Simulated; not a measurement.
# OCH4, revPBE: a self-consistent calculation at fixed positions

Program: an electronic-structure code (development build), plane waves with its own PAW datasets. The system is an isolated atom, molecule or cluster in a periodic box.

## Input

Lengths are in Å, energies in eV and positions fractional. Keys for the starting density, mixing and convergence are left out.

```yaml
crystal:
  lattice:
    - [10.481121, 0.0, 0.0]
    - [0.0, 11.057469, 0.0]
    - [0.0, 0.0, 10.770623]
  atoms:
    - { symbol: O, position: [0.472056857, 0.528584475, 0.591204882] }
    - { symbol: C, position: [0.504675369, 0.455088063, 0.487142009] }
    - { symbol: H, position: [0.530348922, 0.601809578, 0.576286526] }
    - { symbol: H, position: [0.579913422, 0.398190422, 0.506203618] }
    - { symbol: H, position: [0.420086578, 0.405514499, 0.461285669] }
    - { symbol: H, position: [0.529238398, 0.510789323, 0.408795118] }
kpoints:
  mp_grid: { grid: [1, 1, 1], shift: [0.0, 0.0, 0.0] }
magnetization:
  spin_polarized: false
scf:
  occupations: { method: gaussian, width: 0.0267 }
  lower_state_search: "off"
hamiltonian:
  pseudopotentials: { kind: paw }
  xc: revpbe
basis:
  ecutwfc: 420
```

## Result

- Free energy: -884.4719 eV per cell, -147.4120 eV per atom (its zero depends on the PAW datasets)
- Energy extrapolated to zero smearing: -884.4719 eV per cell
- Valence electrons: 14
- k-points at the start of the run: 1
- Spin: not polarised

Electrons near each atom are the smooth valence density's integral over a sphere (radii in Å: O 0.95, C 1.06, H 0.66). The spheres may overlap, only waves up to 11 Å⁻¹ are summed, and the values aren't ionic charges.

| Atom | Electrons |
|---|---|
| O 1 | 5.90 |
| C 2 | 4.85 |
| H 3 | 0.93 |
| H 4 | 0.97 |
| H 5 | 0.90 |
| H 6 | 0.91 |

Long-wave Fourier components of the smooth valence density, as its integral over the cell times exp(-iG·r), in electrons:

| h k l | d, Å | Re | Im |
|---|---|---|---|
| 0 1 0 | 11.057 | -12.8 | -0.54 |
| 0 0 1 | 10.771 | -12.2 | 2.70 |
| 1 0 0 | 10.481 | -13.1 | -0.68 |
| 0 1 1 | 7.715 | 10.2 | -1.85 |
| 0 1 -1 | 7.715 | 12.1 | 3.28 |
| 1 1 0 | 7.607 | 12.3 | 1.09 |
| 1 -1 0 | 7.607 | 11.9 | 0.27 |
| 1 0 1 | 7.511 | 12.0 | -2.08 |
| 1 0 -1 | 7.511 | 11.0 | 3.11 |
| 1 1 1 | 6.213 | -10.3 | 1.49 |
| 1 1 -1 | 6.213 | -11.1 | -3.71 |
| 1 -1 1 | 6.213 | -11.7 | 2.38 |
| 1 -1 -1 | 6.213 | -8.95 | -2.26 |
| 0 2 0 | 5.529 | 9.84 | 0.64 |

This state isn't known to be the ground state.
